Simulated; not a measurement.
# Ni2P2TmSn2Ti2Pt2, PBE: a self-consistent calculation at fixed positions

Program: an electronic-structure code (development build), plane waves with its own PAW datasets. The cell is a stack of two films. It was generated, and needn't be a real material.

## Input

Lengths are in Å, energies in eV and positions fractional. Keys for the starting density, mixing and convergence are left out.

```yaml
crystal:
  lattice:
    - [4.069686, 0.006581, 0.004243]
    - [2.041928, 4.383114, 0.000572]
    - [0.011744, -0.003984, 11.271539]
  atoms:
    - { symbol: Ni, position: [0.873843, 0.181592, 0.278667] }
    - { symbol: Ni, position: [0.445884, 0.017645, 0.112329] }
    - { symbol: P, position: [0.946755, 0.813526, 0.161832] }
    - { symbol: P, position: [0.242434, 0.382195, 0.254932] }
    - { symbol: Tm, position: [0.748052, 0.474646, 0.031373] }
    - { symbol: Sn, position: [0.171515, 0.672421, 0.590338] }
    - { symbol: Sn, position: [0.511319, 0.01089, 0.870955] }
    - { symbol: Ti, position: [0.46651, 0.040204, 0.472778] }
    - { symbol: Ti, position: [0.768727, 0.420701, 0.760846] }
    - { symbol: Pt, position: [0.781285, 0.442322, 0.529005] }
    - { symbol: Pt, position: [0.157409, 0.72606, 0.818724] }
kpoints:
  mp_grid: { grid: [5, 4, 2], shift: [0.5, 0.5, 0.0] }
magnetization:
  spin_polarized: false
scf:
  occupations: { method: cold, width: 0.0105 }
  lower_state_search: "off"
hamiltonian:
  pseudopotentials: { kind: paw }
  xc: pbe
basis:
  ecutwfc: 420
```

## Result

- Free energy: -68197.6859 eV per cell, -6199.7896 eV per atom (its zero depends on the PAW datasets)
- Energy extrapolated to zero smearing: -68197.6861 eV per cell
- Valence electrons: 157
- k-points at the start of the run: 20
- Spin: not polarised

Electrons near each atom are the smooth valence density's integral over a sphere (radii in Å: Ni 1.38, P 1.39, Tm 1.40, Sn 1.40, Ti 1.40, Pt 1.40). The spheres may overlap, only waves up to 11 Å⁻¹ are summed, and the values aren't ionic charges.

| Atom | Electrons |
|---|---|
| Ni 1 | 17.97 |
| Ni 2 | 18.23 |
| P 3 | 5.45 |
| P 4 | 4.93 |
| Tm 5 | 21.05 |
| Sn 6 | 12.82 |
| Sn 7 | 12.66 |
| Ti 8 | 10.68 |
| Ti 9 | 11.10 |
| Pt 10 | 17.37 |
| Pt 11 | 17.41 |

Long-wave Fourier components of the smooth valence density, as its integral over the cell times exp(-iG·r), in electrons:

| h k l | d, Å | Re | Im |
|---|---|---|---|
| 0 0 1 | 11.271 | 12.0 | 3.54 |
| 0 0 2 | 5.636 | 8.67 | -9.25 |
| 0 1 0 | 4.380 | -6.48 | -7.20 |
| 0 1 -1 | 4.083 | 33.9 | 24.1 |
| 0 1 1 | 4.082 | -19.7 | -16.0 |
| 0 0 3 | 3.757 | -26.4 | -0.85 |
| 1 1 0 | 3.695 | 3.10 | -23.7 |
| 1 0 0 | 3.686 | -3.97 | 22.2 |
| 1 1 1 | 3.513 | -20.4 | -1.98 |
| 1 1 -1 | 3.510 | -1.57 | -13.9 |
| 1 0 1 | 3.506 | -1.64 | 6.48 |
| 1 0 -1 | 3.501 | -24.5 | 3.63 |
| 0 1 -2 | 3.459 | -17.4 | -7.09 |
| 0 1 2 | 3.457 | -12.4 | 14.3 |

This state isn't known to be the ground state.
